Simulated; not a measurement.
# KS2Ti, a composed functional: a self-consistent calculation at fixed positions

Program: an electronic-structure code (development build), plane waves with its own PAW datasets. The cell is a known structure type with other elements put in, at an estimated volume. It was generated, and needn't be a real material.

## Input

Lengths are in Å, energies in eV and positions fractional. Keys for the starting density, mixing and convergence are left out.

```yaml
crystal:
  lattice:
    - [3.56191, 0.0, 0.0]
    - [-1.780955, 3.084711, 0.0]
    - [-1.780955, 1.028237, 8.285245]
  atoms:
    - { symbol: K, position: [0.5, 0.5, 0.5], spin: 0.0 }
    - { symbol: S, position: [0.264, 0.736, 0.792], spin: 0.0 }
    - { symbol: S, position: [0.736, 0.264, 0.208], spin: 0.0 }
    - { symbol: Ti, position: [0.0, 0.0, 0.0], spin: 1.0 }
kpoints:
  mp_grid: { grid: [6, 6, 2], shift: [0, 0, 0] }
magnetization:
  spin_polarized: true
scf:
  occupations: { method: fermi_dirac }
hamiltonian:
  pseudopotentials: { kind: paw }
  xc:
    exchange: pbe
    correlation: pbe
    exx: [{ coeff: 0.372, omega: 1.053 }, { coeff: 0.102 }]
basis:
  ecutwfc: 420
```

## Result

- Free energy: -5848.3312 eV per cell, -1462.0828 eV per atom (its zero depends on the PAW datasets)
- Energy extrapolated to zero smearing: -5848.3309 eV per cell
- Valence electrons: 33
- k-points at the start of the run: 26
- Spin: collinear
- Total spin moment of the cell: about 1.0 μB

Electrons near each atom are the smooth valence density's integral over a sphere (radii in Å: K 1.40, S 1.32, Ti 1.40). The spheres may overlap, only waves up to 11 Å⁻¹ are summed, and the values aren't ionic charges. The spin moments are the program's own, from other spheres that don't overlap.

| Atom | Electrons | Spin moment, μB |
|---|---|---|
| K 1 | 7.87 | 0.00 |
| S 2 | 5.31 | -0.03 |
| S 3 | 5.31 | -0.03 |
| Ti 4 | 10.46 | 0.88 |

Long-wave Fourier components of the smooth valence density, as its integral over the cell times exp(-iG·r), in electrons:

| h k l | d, Å | Re | Im |
|---|---|---|---|
| 0 0 1 | 8.285 | 5.80 | 0.00 |
| 0 0 2 | 4.143 | 7.99 | 0.00 |
| 0 1 0 | 3.061 | 1.65 | 0.00 |
| 1 0 0 | 3.061 | 1.65 | 0.00 |
| 1 -1 -1 | 3.061 | 1.59 | 0.00 |
| 0 1 1 | 2.994 | 7.04 | 0.00 |
| 1 0 -1 | 2.994 | 7.04 | 0.00 |
| 1 -1 0 | 2.994 | 6.95 | 0.00 |
| 0 1 -1 | 2.763 | 15.6 | 0.00 |
| 1 0 1 | 2.763 | 15.6 | 0.00 |
| 1 -1 -2 | 2.763 | 15.6 | 0.00 |
| 0 0 3 | 2.762 | -1.11 | 0.00 |
| 0 1 2 | 2.621 | 0.35 | 0.00 |
| 1 0 -2 | 2.621 | 0.35 | 0.00 |

This state isn't known to be the ground state.
